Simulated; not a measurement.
# C5NH5, PBE: a self-consistent calculation at fixed positions

Program: an electronic-structure code (development build), plane waves with its own PAW datasets. The system is an isolated atom, molecule or cluster in a periodic box.

## Input

Lengths are in Å, energies in eV and positions fractional. Keys for the starting density, mixing and convergence are left out.

```yaml
crystal:
  lattice:
    - [9.869831, 0.0, 0.0]
    - [0.0, 11.587139, 0.0]
    - [0.0, 0.0, 10.227128]
  atoms:
    - { symbol: C, position: [0.40647335, 0.604408787, 0.408538061] }
    - { symbol: C, position: [0.513302211, 0.589747899, 0.507106145] }
    - { symbol: C, position: [0.558656233, 0.495671663, 0.57114883] }
    - { symbol: C, position: [0.505688591, 0.395043175, 0.511645059] }
    - { symbol: C, position: [0.409875785, 0.391000942, 0.416675328] }
    - { symbol: "N", position: [0.370955729, 0.497776089, 0.357995948] }
    - { symbol: H, position: [0.393074014, 0.680285091, 0.358933026] }
    - { symbol: H, position: [0.56276555, 0.684022906, 0.533965386] }
    - { symbol: H, position: [0.629044271, 0.493869693, 0.642004052] }
    - { symbol: H, position: [0.533062904, 0.315977094, 0.557495194] }
    - { symbol: H, position: [0.375530315, 0.32112013, 0.379674197] }
kpoints:
  mp_grid: { grid: [1, 1, 1], shift: [0.0, 0.0, 0.0] }
magnetization:
  spin_polarized: false
scf:
  occupations: { method: gaussian, width: 0.0443 }
  lower_state_search: "off"
hamiltonian:
  pseudopotentials: { kind: paw }
  xc: pbe
basis:
  ecutwfc: 420
```

## Result

- Free energy: -1715.8377 eV per cell, -155.9852 eV per atom (its zero depends on the PAW datasets)
- Energy extrapolated to zero smearing: -1715.8377 eV per cell
- Valence electrons: 30
- k-points at the start of the run: 1
- Spin: not polarised

Electrons near each atom are the smooth valence density's integral over a sphere (radii in Å: C 1.06, N 1.02, H 0.66). The spheres may overlap, only waves up to 11 Å⁻¹ are summed, and the values aren't ionic charges.

| Atom | Electrons |
|---|---|
| C 1 | 4.64 |
| C 2 | 4.52 |
| C 3 | 4.82 |
| C 4 | 4.76 |
| C 5 | 4.84 |
| N 6 | 5.24 |
| H 7 | 0.95 |
| H 8 | 0.74 |
| H 9 | 0.98 |
| H 10 | 0.91 |
| H 11 | 1.06 |

Long-wave Fourier components of the smooth valence density, as its integral over the cell times exp(-iG·r), in electrons:

| h k l | d, Å | Re | Im |
|---|---|---|---|
| 0 1 0 | 11.587 | -23.8 | -0.59 |
| 0 0 1 | 10.227 | -24.2 | -5.85 |
| 1 0 0 | 9.870 | -24.6 | -5.93 |
| 0 1 1 | 7.668 | 19.3 | 5.13 |
| 0 1 -1 | 7.668 | 18.7 | -3.93 |
| 1 1 0 | 7.514 | 19.0 | 5.17 |
| 1 -1 0 | 7.514 | 19.6 | 4.10 |
| 1 0 1 | 7.102 | 13.5 | 7.50 |
| 1 0 -1 | 7.102 | 27.1 | -0.02 |
| 1 1 1 | 6.055 | -10.2 | -6.23 |
| 1 1 -1 | 6.055 | -20.8 | -0.58 |
| 1 -1 1 | 6.055 | -10.3 | -5.16 |
| 1 -1 -1 | 6.055 | -22.1 | 0.55 |
| 0 2 0 | 5.794 | 10.6 | 0.67 |

This state isn't known to be the ground state.
